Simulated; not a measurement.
# Y2Si4Pt4, PBE: a self-consistent calculation at fixed positions

Program: an electronic-structure code (development build), plane waves with its own PAW datasets. The cell is strained, with displaced atoms. It was generated, and needn't be a real material.

## Input

Lengths are in Å, energies in eV and positions fractional. Keys for the starting density, mixing and convergence are left out.

```yaml
crystal:
  lattice:
    - [-2.203449, 6.308534, 4.998041]
    - [4.242189, -0.024615, -0.038523]
    - [2.154219, 2.091668, -5.004698]
  atoms:
    - { symbol: "Y", position: [0.965973, 0.926014, 0.00433] }
    - { symbol: "Y", position: [0.508791, 0.995774, 0.497746] }
    - { symbol: Si, position: [0.210098, 0.371225, 0.463732] }
    - { symbol: Si, position: [0.693082, 0.376092, 0.980573] }
    - { symbol: Si, position: [0.306855, 0.556947, 0.088235] }
    - { symbol: Si, position: [0.805662, 0.699147, 0.450209] }
    - { symbol: Pt, position: [0.298873, 0.243602, 0.836614] }
    - { symbol: Pt, position: [0.826332, 0.262254, 0.327212] }
    - { symbol: Pt, position: [0.123585, 0.749366, 0.662578] }
    - { symbol: Pt, position: [0.636548, 0.749707, 0.135136] }
kpoints:
  mp_grid: { grid: [3, 5, 4], shift: [0.0, 0.0, 0.0] }
magnetization:
  spin_polarized: false
scf:
  occupations: { method: fermi_dirac }
  lower_state_search: "off"
hamiltonian:
  pseudopotentials: { kind: paw }
  xc: pbe
basis:
  ecutwfc: 420
```

## Result

- Free energy: -60332.7771 eV per cell, -6033.2777 eV per atom (its zero depends on the PAW datasets)
- Energy extrapolated to zero smearing: -60332.7015 eV per cell
- Valence electrons: 110
- k-points at the start of the run: 31
- Spin: not polarised

Electrons near each atom are the smooth valence density's integral over a sphere (radii in Å: Y 1.40, Si 1.40, Pt 1.40). The spheres may overlap, only waves up to 11 Å⁻¹ are summed, and the values aren't ionic charges.

| Atom | Electrons |
|---|---|
| Y 1 | 8.88 |
| Y 2 | 8.81 |
| Si 3 | 4.56 |
| Si 4 | 5.03 |
| Si 5 | 3.80 |
| Si 6 | 5.51 |
| Pt 7 | 17.61 |
| Pt 8 | 17.91 |
| Pt 9 | 17.28 |
| Pt 10 | 17.83 |

Long-wave Fourier components of the smooth valence density, as its integral over the cell times exp(-iG·r), in electrons:

| h k l | d, Å | Re | Im |
|---|---|---|---|
| 1 0 0 | 7.736 | 3.08 | 2.27 |
| 0 0 1 | 5.215 | 2.65 | -1.70 |
| 1 0 -1 | 4.983 | -44.3 | -5.15 |
| 1 -1 -1 | 3.929 | 9.59 | -2.07 |
| 0 1 0 | 3.877 | 7.12 | 3.06 |
| 1 0 1 | 3.873 | 31.1 | 6.49 |
| 2 0 0 | 3.868 | -13.2 | -5.50 |
| 1 -1 0 | 3.726 | 2.45 | -0.70 |
| 0 1 1 | 3.714 | -1.77 | 4.96 |
| 2 0 -1 | 3.599 | -8.68 | 0.08 |
| 2 -1 -1 | 3.324 | -3.60 | 0.48 |
| 1 1 0 | 3.254 | -3.76 | 2.57 |
| 2 -1 0 | 3.002 | -22.3 | -15.3 |
| 1 1 1 | 2.967 | -25.1 | -6.06 |

This state isn't known to be the ground state.
